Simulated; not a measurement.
# P4Mg2Si2, a composed functional: a self-consistent calculation at fixed positions

Program: an electronic-structure code (development build), plane waves with its own PAW datasets. The cell is disordered. It was generated, and needn't be a real material.

## Input

Lengths are in Å, energies in eV and positions fractional. Keys for the starting density, mixing and convergence are left out.

```yaml
crystal:
  lattice:
    - [6.96863, 0.00442, -0.299831]
    - [0.613207, 5.05161, -0.112628]
    - [1.100563, 0.073527, 5.340701]
  atoms:
    - { symbol: P, position: [0.850997, 0.613367, 0.447748] }
    - { symbol: P, position: [0.502997, 0.078459, 0.804831] }
    - { symbol: P, position: [0.725816, 0.644476, 0.969655] }
    - { symbol: P, position: [0.166948, 0.534564, 0.772441] }
    - { symbol: Mg, position: [0.689924, 0.14549, 0.269169] }
    - { symbol: Mg, position: [0.948445, 0.073768, 0.718552] }
    - { symbol: Si, position: [0.186762, 0.294678, 0.230281] }
    - { symbol: Si, position: [0.361063, 0.8056, 0.384413] }
kpoints:
  mp_grid: { grid: [3, 4, 4], shift: [0.5, 0.0, 0.0] }
magnetization:
  spin_polarized: false
scf:
  occupations: { method: fermi_dirac }
  lower_state_search: "off"
hamiltonian:
  pseudopotentials: { kind: paw }
  xc: { exchange: b88, correlation: lda }
basis:
  ecutwfc: 420
```

## Result

- Free energy: -8275.1457 eV per cell, -1034.3932 eV per atom (its zero depends on the PAW datasets)
- Energy extrapolated to zero smearing: -8275.0594 eV per cell
- Valence electrons: 48
- k-points at the start of the run: 26
- Spin: not polarised

Electrons near each atom are the smooth valence density's integral over a sphere (radii in Å: P 1.39, Mg 1.40, Si 1.40). The spheres may overlap, only waves up to 11 Å⁻¹ are summed, and the values aren't ionic charges.

| Atom | Electrons |
|---|---|
| P 1 | 4.15 |
| P 2 | 4.07 |
| P 3 | 4.09 |
| P 4 | 4.10 |
| Mg 5 | 8.67 |
| Mg 6 | 8.66 |
| Si 7 | 2.82 |
| Si 8 | 2.77 |

Long-wave Fourier components of the smooth valence density, as its integral over the cell times exp(-iG·r), in electrons:

| h k l | d, Å | Re | Im |
|---|---|---|---|
| 1 0 0 | 6.835 | 4.17 | 9.94 |
| 0 0 1 | 5.383 | -2.51 | 2.12 |
| 0 1 0 | 5.052 | 7.70 | -6.33 |
| 1 0 1 | 4.599 | 1.54 | 8.38 |
| 1 1 0 | 4.320 | 2.34 | 5.31 |
| 1 0 -1 | 3.936 | -7.54 | -8.59 |
| 1 -1 0 | 3.846 | -3.96 | 6.05 |
| 0 1 -1 | 3.690 | 0.67 | -1.95 |
| 0 1 1 | 3.678 | -4.11 | 2.28 |
| 1 1 1 | 3.542 | 0.30 | 2.27 |
| 2 0 0 | 3.418 | -2.49 | -0.84 |
| 1 -1 1 | 3.276 | -1.46 | 8.23 |
| 1 1 -1 | 3.220 | -6.15 | -2.46 |
| 2 0 1 | 3.118 | -7.84 | 8.61 |

This state isn't known to be the ground state.
